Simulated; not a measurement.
# Ba2FeClO2, r2SCAN +U: a self-consistent calculation at fixed positions

Program: an electronic-structure code (development build), plane waves with its own PAW datasets. The cell is a known structure type with other elements put in, at an estimated volume. It was generated, and needn't be a real material.

## Input

Lengths are in Å, energies in eV and positions fractional. Keys for the starting density, mixing and convergence are left out.

```yaml
crystal:
  lattice:
    - [2.133093, 3.694623, 0.0]
    - [-2.133093, 3.694623, 0.0]
    - [0.0, -2.463082, 9.528212]
  atoms:
    - { symbol: Ba, position: [0.255, 0.255, 0.765], spin: 0.0 }
    - { symbol: Ba, position: [0.745, 0.745, 0.235], spin: 0.0 }
    - { symbol: Fe, position: [0.5, 0.5, 0.5], spin: 4.0 }
    - { symbol: Cl, position: [0.0, 0.0, 0.0], spin: 0.0 }
    - { symbol: O, position: [0.437, 0.437, 0.311], spin: 0.0 }
    - { symbol: O, position: [0.563, 0.563, 0.689], spin: 0.0 }
kpoints:
  mp_grid: { grid: [5, 5, 2], shift: [0.0, 0.0, 0.0] }
magnetization:
  spin_polarized: true
scf:
  occupations: { method: cold, width: 0.0109 }
hamiltonian:
  pseudopotentials: { kind: paw }
  xc: r2scan
  hubbard:
    projectors: all-electron-ortho-atomic
    sites:
      - { species: Fe, l: d, u_eff: 4.74 }
      - { species: O, l: p, u_eff: 3.28 }
    v: [{ species: [Fe, O], l: [d, p], v: 0.87, r_cut: 2.161 }]
basis:
  ecutwfc: 500
```

## Result

- Free energy: -18641.4289 eV per cell, -3106.9048 eV per atom (its zero depends on the PAW datasets)
- Energy extrapolated to zero smearing: -18641.4289 eV per cell
- Valence electrons: 55
- k-points at the start of the run: 18
- Spin: collinear
- Total spin moment of the cell: about 3.0 μB

Electrons near each atom are the smooth valence density's integral over a sphere (radii in Å: Ba 1.40, Fe 1.40, Cl 1.28, O 0.95). The spheres may overlap, only waves up to 11 Å⁻¹ are summed, and the values aren't ionic charges. The spin moments are the program's own, from other spheres that don't overlap.

| Atom | Electrons | Spin moment, μB |
|---|---|---|
| Ba 1 | 7.39 | -0.01 |
| Ba 2 | 7.39 | -0.01 |
| Fe 3 | 16.05 | 2.68 |
| Cl 4 | 6.24 | 0.00 |
| O 5 | 5.78 | 0.02 |
| O 6 | 5.78 | 0.02 |

Long-wave Fourier components of the smooth valence density, as its integral over the cell times exp(-iG·r), in electrons:

| h k l | d, Å | Re | Im |
|---|---|---|---|
| 0 0 1 | 9.528 | -11.6 | 0.00 |
| 0 0 2 | 4.764 | -1.06 | 0.00 |
| 0 1 0 | 3.664 | -17.8 | 0.00 |
| 1 0 0 | 3.664 | -17.8 | 0.00 |
| 1 1 -1 | 3.664 | -17.8 | 0.00 |
| 0 1 -1 | 3.577 | 14.8 | 0.00 |
| 1 0 -1 | 3.577 | 14.8 | 0.00 |
| 1 1 0 | 3.577 | 14.8 | 0.00 |
| 0 1 1 | 3.282 | 23.7 | 0.00 |
| 1 0 1 | 3.282 | 23.7 | 0.00 |
| 1 1 -2 | 3.282 | 23.7 | 0.00 |
| 0 0 3 | 3.176 | -1.43 | 0.00 |
| 0 1 -2 | 3.103 | -5.17 | 0.00 |
| 1 0 -2 | 3.103 | -5.17 | 0.00 |

This state isn't known to be the ground state.
